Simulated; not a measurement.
# YPt2Si2, LDA: a self-consistent calculation at fixed positions

Program: an electronic-structure code (development build), plane waves with its own PAW datasets. The cell is a crystal's, with a point defect. It was generated, and needn't be a real material.

## Input

Lengths are in Å, energies in eV and positions fractional. Keys for the starting density, mixing and convergence are left out.

```yaml
crystal:
  lattice:
    - [-0.013216, 4.300423, 0.001281]
    - [4.183319, -0.013216, -0.007146]
    - [2.093576, 2.142075, -4.999155]
  atoms:
    - { symbol: "Y", position: [0.016723, 0.097554, 0.013807] }
    - { symbol: Pt, position: [0.78029, 0.195116, 0.499763] }
    - { symbol: Si, position: [0.282273, 0.767693, 0.501136] }
    - { symbol: Si, position: [0.351829, 0.378552, 0.221647] }
    - { symbol: Pt, position: [0.679534, 0.671619, 0.753628] }
kpoints:
  mp_grid: { grid: [5, 5, 4], shift: [0.5, 0.0, 0.5] }
magnetization:
  spin_polarized: false
scf:
  occupations: { method: fermi_dirac }
  lower_state_search: "off"
hamiltonian:
  pseudopotentials: { kind: paw }
  xc: lda
basis:
  ecutwfc: 420
```

## Result

- Free energy: -29453.4915 eV per cell, -5890.6983 eV per atom (its zero depends on the PAW datasets)
- Energy extrapolated to zero smearing: -29453.4488 eV per cell
- Valence electrons: 55
- k-points at the start of the run: 50
- Spin: not polarised

Electrons near each atom are the smooth valence density's integral over a sphere (radii in Å: Y 1.40, Pt 1.40, Si 1.40). The spheres may overlap, only waves up to 11 Å⁻¹ are summed, and the values aren't ionic charges.

| Atom | Electrons |
|---|---|
| Y 1 | 8.91 |
| Pt 2 | 17.72 |
| Si 3 | 3.51 |
| Si 4 | 3.76 |
| Pt 5 | 17.78 |

Long-wave Fourier components of the smooth valence density, as its integral over the cell times exp(-iG·r), in electrons:

| h k l | d, Å | Re | Im |
|---|---|---|---|
| 0 0 1 | 4.996 | -8.52 | 11.6 |
| 1 0 0 | 3.951 | 2.10 | 21.0 |
| 1 0 1 | 3.949 | -9.30 | -17.1 |
| 0 1 1 | 3.863 | -12.8 | 1.29 |
| 0 1 0 | 3.854 | 2.55 | -4.18 |
| 1 -1 0 | 3.008 | 6.02 | 7.89 |
| 1 1 1 | 2.989 | 1.37 | -11.4 |
| 1 0 -1 | 2.634 | 11.6 | -4.93 |
| 1 0 2 | 2.633 | 9.61 | -0.63 |
| 0 1 2 | 2.610 | 10.6 | -19.1 |
| 0 1 -1 | 2.601 | 9.09 | 10.1 |
| 1 -1 -1 | 2.580 | 11.8 | -11.0 |
| 1 -1 1 | 2.574 | 13.4 | 5.60 |
| 1 1 2 | 2.567 | 18.3 | 4.59 |

This state isn't known to be the ground state.
